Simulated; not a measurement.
# Pr2Ga2, r2SCAN: a self-consistent calculation at fixed positions

Program: an electronic-structure code (development build), plane waves with its own PAW datasets. The cell is a known structure type with other elements put in, at an estimated volume. It was generated, and needn't be a real material.

## Input

Lengths are in Å, energies in eV and positions fractional. Keys for the starting density, mixing and convergence are left out.

```yaml
crystal:
  lattice:
    - [4.47491344, 0.0, 0.0]
    - [2.23745672, -5.6655332, 0.0]
    - [0.0, 0.0, -4.21963657]
  atoms:
    - { symbol: Pr, position: [0.1421, 0.7158, 0.75] }
    - { symbol: Pr, position: [0.8579, 0.2842, 0.25] }
    - { symbol: Ga, position: [0.4237, 0.1526, 0.75] }
    - { symbol: Ga, position: [0.5763, 0.8474, 0.25] }
kpoints:
  mp_grid: { grid: [4, 3, 4], shift: [0.5, 0.5, 0.5] }
magnetization:
  spin_polarized: true
scf:
  occupations: { method: fermi_dirac, width: 0.0607 }
hamiltonian:
  pseudopotentials: { kind: paw }
  xc: r2scan
basis:
  ecutwfc: 500
```

## Result

- Free energy: -21480.5288 eV per cell, -5370.1322 eV per atom (its zero depends on the PAW datasets)
- Energy extrapolated to zero smearing: -21480.4965 eV per cell
- Valence electrons: 52
- k-points at the start of the run: 12
- Spin: collinear
- Total spin moment of the cell: about 5.2 μB

Electrons near each atom are the smooth valence density's integral over a sphere (radii in Å: Pr 1.40, Ga 1.40). The spheres may overlap, only waves up to 11 Å⁻¹ are summed, and the values aren't ionic charges. The spin moments are the program's own, from other spheres that don't overlap.

| Atom | Electrons | Spin moment, μB |
|---|---|---|
| Pr 1 | 10.42 | 2.27 |
| Pr 2 | 10.42 | 2.27 |
| Ga 3 | 12.09 | -0.01 |
| Ga 4 | 12.09 | -0.01 |

Long-wave Fourier components of the smooth valence density, as its integral over the cell times exp(-iG·r), in electrons:

| h k l | d, Å | Re | Im |
|---|---|---|---|
| 0 1 0 | 5.665 | 9.17 | 0.00 |
| 1 0 0 | 4.162 | -8.73 | 0.00 |
| 1 1 0 | 4.162 | -8.74 | 0.00 |
| 0 1 1 | 3.384 | 3.26 | 0.00 |
| 0 1 -1 | 3.384 | -3.26 | 0.00 |
| 1 0 1 | 2.963 | 16.9 | 0.00 |
| 1 0 -1 | 2.963 | -16.9 | 0.00 |
| 1 1 1 | 2.963 | -16.9 | 0.00 |
| 1 1 -1 | 2.963 | 16.9 | 0.00 |
| 1 2 0 | 2.886 | -11.8 | 0.00 |
| 1 -1 0 | 2.886 | -11.8 | 0.00 |
| 0 2 0 | 2.833 | -15.6 | 0.00 |
| 1 2 1 | 2.382 | -18.9 | 0.00 |
| 1 2 -1 | 2.382 | 18.9 | 0.00 |

This state isn't known to be the ground state. An open f shell has many self-consistent states, and a run often ends in a higher one.
